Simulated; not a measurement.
# PBO4, r2SCAN: a self-consistent calculation at fixed positions

Program: an electronic-structure code (development build), plane waves with its own PAW datasets. The cell is strained, with displaced atoms. It was generated, and needn't be a real material.

## Input

Lengths are in Å, energies in eV and positions fractional. Keys for the starting density, mixing and convergence are left out.

```yaml
crystal:
  lattice:
    - [0.078996, 4.181061, -0.017811]
    - [4.187946, 0.078996, -0.022836]
    - [2.150972, 2.143679, -3.255332]
  atoms:
    - { symbol: P, position: [0.002732, 0.011353, 0.982636] }
    - { symbol: B, position: [0.763192, 0.259063, 0.500702] }
    - { symbol: O, position: [0.388628, 0.282551, 0.743489] }
    - { symbol: O, position: [0.703297, 0.120556, 0.266947] }
    - { symbol: O, position: [0.858948, 0.000576, 0.728701] }
    - { symbol: O, position: [0.022701, 0.607776, 0.260814] }
kpoints:
  mp_grid: { grid: [5, 5, 6], shift: [0.5, 0.0, 0.0] }
magnetization:
  spin_polarized: false
scf:
  occupations: { method: fermi_dirac }
  lower_state_search: "off"
hamiltonian:
  pseudopotentials: { kind: paw }
  xc: r2scan
basis:
  ecutwfc: 500
```

## Result

- Free energy: -3193.5875 eV per cell, -532.2646 eV per atom (its zero depends on the PAW datasets)
- Energy extrapolated to zero smearing: -3193.5875 eV per cell
- Valence electrons: 32
- k-points at the start of the run: 76
- Spin: not polarised

Electrons near each atom are the smooth valence density's integral over a sphere (radii in Å: P 1.39, B 1.15, O 0.95). The spheres may overlap, only waves up to 11 Å⁻¹ are summed, and the values aren't ionic charges.

| Atom | Electrons |
|---|---|
| P 1 | 9.84 |
| B 2 | 6.12 |
| O 3 | 6.13 |
| O 4 | 6.05 |
| O 5 | 6.23 |
| O 6 | 6.14 |

Long-wave Fourier components of the smooth valence density, as its integral over the cell times exp(-iG·r), in electrons:

| h k l | d, Å | Re | Im |
|---|---|---|---|
| 0 1 1 | 3.531 | 5.84 | 5.90 |
| 1 0 1 | 3.523 | 4.75 | -6.14 |
| 0 1 0 | 3.497 | 5.49 | -6.62 |
| 1 0 0 | 3.497 | 4.81 | 5.95 |
| 0 0 1 | 3.235 | -1.16 | 0.16 |
| 1 1 1 | 3.014 | -0.04 | 0.67 |
| 1 -1 0 | 2.903 | -1.07 | 0.79 |
| 1 1 2 | 2.220 | 1.55 | -11.9 |
| 1 1 0 | 2.191 | 0.89 | 11.3 |
| 1 -1 -1 | 2.162 | 1.82 | -11.1 |
| 1 -1 1 | 2.159 | 0.58 | 10.5 |
| 0 2 1 | 2.093 | -7.03 | -0.24 |
| 2 0 1 | 2.089 | -7.98 | -0.94 |
| 0 1 2 | 1.925 | -1.99 | 2.08 |

This state isn't known to be the ground state.
